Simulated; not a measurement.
# AuY2Si4Al6, PBE: a self-consistent calculation at fixed positions

Program: an electronic-structure code (development build), plane waves with its own PAW datasets. The cell is a known structure type with other elements put in, then strained and with its atoms displaced. It was generated, and needn't be a real material.

## Input

Lengths are in Å, energies in eV and positions fractional. Keys for the starting density, mixing and convergence are left out.

```yaml
crystal:
  lattice:
    - [2.065541, 3.579502, 0.003925]
    - [-2.031747, 3.559991, 0.002884]
    - [-0.007079, -2.364028, 17.333061]
  atoms:
    - { symbol: Au, position: [0.973138, 0.059897, 0.999514] }
    - { symbol: "Y", position: [0.446621, 0.423807, 0.293464] }
    - { symbol: "Y", position: [0.559493, 0.453302, 0.68572] }
    - { symbol: Si, position: [0.243792, 0.029423, 0.407337] }
    - { symbol: Si, position: [0.968272, 0.859307, 0.588074] }
    - { symbol: Al, position: [0.62928, 0.670486, 0.030603] }
    - { symbol: Al, position: [0.338515, 0.285035, 0.963002] }
    - { symbol: Al, position: [0.73209, 0.825223, 0.451586] }
    - { symbol: Al, position: [0.145198, 0.196346, 0.554393] }
    - { symbol: Si, position: [0.693529, 0.781306, 0.192182] }
    - { symbol: Si, position: [0.334302, 0.207666, 0.811035] }
    - { symbol: Al, position: [0.016065, 0.096355, 0.135514] }
    - { symbol: Al, position: [0.999754, 0.92016, 0.825956] }
kpoints:
  mp_grid: { grid: [5, 5, 1], shift: [0.5, 0.5, 0.5] }
magnetization:
  spin_polarized: false
scf:
  occupations: { method: fermi_dirac }
  lower_state_search: "off"
hamiltonian:
  pseudopotentials: { kind: paw }
  xc: pbe
basis:
  ecutwfc: 420
```

## Result

- Free energy: -26612.3833 eV per cell, -2047.1064 eV per atom (its zero depends on the PAW datasets)
- Energy extrapolated to zero smearing: -26612.3209 eV per cell
- Valence electrons: 75
- k-points at the start of the run: 13
- Spin: not polarised

Electrons near each atom are the smooth valence density's integral over a sphere (radii in Å: Au 1.40, Y 1.40, Si 1.40, Al 1.40). The spheres may overlap, only waves up to 11 Å⁻¹ are summed, and the values aren't ionic charges.

| Atom | Electrons |
|---|---|
| Au 1 | 18.59 |
| Y 2 | 8.83 |
| Y 3 | 8.96 |
| Si 4 | 3.71 |
| Si 5 | 3.82 |
| Al 6 | 2.81 |
| Al 7 | 2.68 |
| Al 8 | 2.57 |
| Al 9 | 2.49 |
| Si 10 | 3.43 |
| Si 11 | 3.57 |
| Al 12 | 2.28 |
| Al 13 | 2.25 |

Long-wave Fourier components of the smooth valence density, as its integral over the cell times exp(-iG·r), in electrons:

| h k l | d, Å | Re | Im |
|---|---|---|---|
| 0 0 1 | 17.335 | 11.3 | 0.07 |
| 0 0 2 | 8.668 | 7.19 | -2.11 |
| 0 0 3 | 5.778 | 23.9 | 2.19 |
| 0 0 4 | 4.334 | 16.1 | 0.04 |
| 1 1 -1 | 3.561 | 7.28 | -6.13 |
| 1 0 0 | 3.560 | 2.68 | 1.13 |
| 1 1 0 | 3.537 | 20.0 | 0.44 |
| 1 0 -1 | 3.534 | 16.1 | 1.43 |
| 0 1 0 | 3.531 | 6.01 | -8.76 |
| 0 1 -1 | 3.506 | 12.4 | -4.24 |
| 0 0 5 | 3.467 | 9.04 | -3.44 |
| 1 0 1 | 3.442 | 12.7 | 4.01 |
| 1 1 -2 | 3.441 | 7.65 | -3.43 |
| 0 1 1 | 3.415 | 14.6 | -4.63 |

This state isn't known to be the ground state.
